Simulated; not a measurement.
# PrGeSe4Li2, PBE: a self-consistent calculation at fixed positions

Program: an electronic-structure code (development build), plane waves with its own PAW datasets. The cell is a known structure type with other elements put in, at an estimated volume. It was generated, and needn't be a real material.

## Input

Lengths are in Å, energies in eV and positions fractional. Keys for the starting density, mixing and convergence are left out.

```yaml
crystal:
  lattice:
    - [-3.36881092, 3.36881092, 3.96142953]
    - [3.36881092, -3.36881092, 3.96142953]
    - [3.36881092, 3.36881092, -3.96142953]
  atoms:
    - { symbol: Pr, position: [0.0, 0.0, 0.0] }
    - { symbol: Ge, position: [0.5, 0.5, 0.0] }
    - { symbol: Se, position: [0.46722, 0.46722, 0.60724] }
    - { symbol: Se, position: [0.53278, 0.14002, 0.0] }
    - { symbol: Se, position: [0.85998, 0.85998, 0.39276] }
    - { symbol: Se, position: [0.14002, 0.53278, 0.0] }
    - { symbol: Li, position: [0.75, 0.25, 0.5] }
    - { symbol: Li, position: [0.25, 0.75, 0.5] }
kpoints:
  mp_grid: { grid: [4, 4, 4], shift: [0.0, 0.0, 0.0] }
magnetization:
  spin_polarized: true
scf:
  occupations: { method: cold, width: 0.0136 }
hamiltonian:
  pseudopotentials: { kind: paw }
  xc: pbe
total_charge: 1
basis:
  ecutwfc: 420
```

## Result

- Free energy: -33532.1870 eV per cell, -4191.5234 eV per atom (its zero depends on the PAW datasets)
- Energy extrapolated to zero smearing: -33532.1870 eV per cell
- Valence electrons: 96
- k-points at the start of the run: 36 (the crystal's symmetry wasn't imposed)
- Spin: collinear
- Total spin moment of the cell: about 2.0 μB

Electrons near each atom are the smooth valence density's integral over a sphere (radii in Å: Pr 1.40, Ge 1.40, Se 1.40, Li 1.40). The spheres may overlap, only waves up to 11 Å⁻¹ are summed, and the values aren't ionic charges. The spin moments are the program's own, from other spheres that don't overlap.

| Atom | Electrons | Spin moment, μB |
|---|---|---|
| Pr 1 | 10.20 | 2.08 |
| Ge 2 | 13.36 | 0.00 |
| Se 3 | 15.12 | -0.02 |
| Se 4 | 15.12 | -0.02 |
| Se 5 | 15.12 | -0.02 |
| Se 6 | 15.12 | -0.02 |
| Li 7 | 2.80 | 0.00 |
| Li 8 | 2.80 | 0.00 |

Long-wave Fourier components of the smooth valence density, as its integral over the cell times exp(-iG·r), in electrons:

| h k l | d, Å | Re | Im |
|---|---|---|---|
| 0 1 0 | 5.133 | -12.2 | 0.00 |
| 0 1 -1 | 5.133 | -12.2 | 0.00 |
| 1 0 0 | 5.133 | -12.2 | 0.00 |
| 1 0 -1 | 5.133 | -12.2 | 0.00 |
| 0 0 1 | 4.764 | 21.7 | 0.00 |
| 1 -1 0 | 4.764 | 21.7 | 0.00 |
| 1 1 -1 | 3.961 | -9.44 | 0.00 |
| 1 -1 1 | 3.369 | -16.0 | 0.00 |
| 1 -1 -1 | 3.369 | -16.0 | 0.00 |
| 2 0 -1 | 3.046 | 16.9 | -34.8 |
| 0 2 -1 | 3.046 | 16.9 | -34.8 |
| 1 1 0 | 3.046 | 16.9 | 34.8 |
| 1 1 -2 | 3.046 | 16.9 | 34.8 |
| 0 1 1 | 2.816 | 1.49 | -21.2 |

This state isn't known to be the ground state. An open f shell has many self-consistent states, and a run often ends in a higher one.
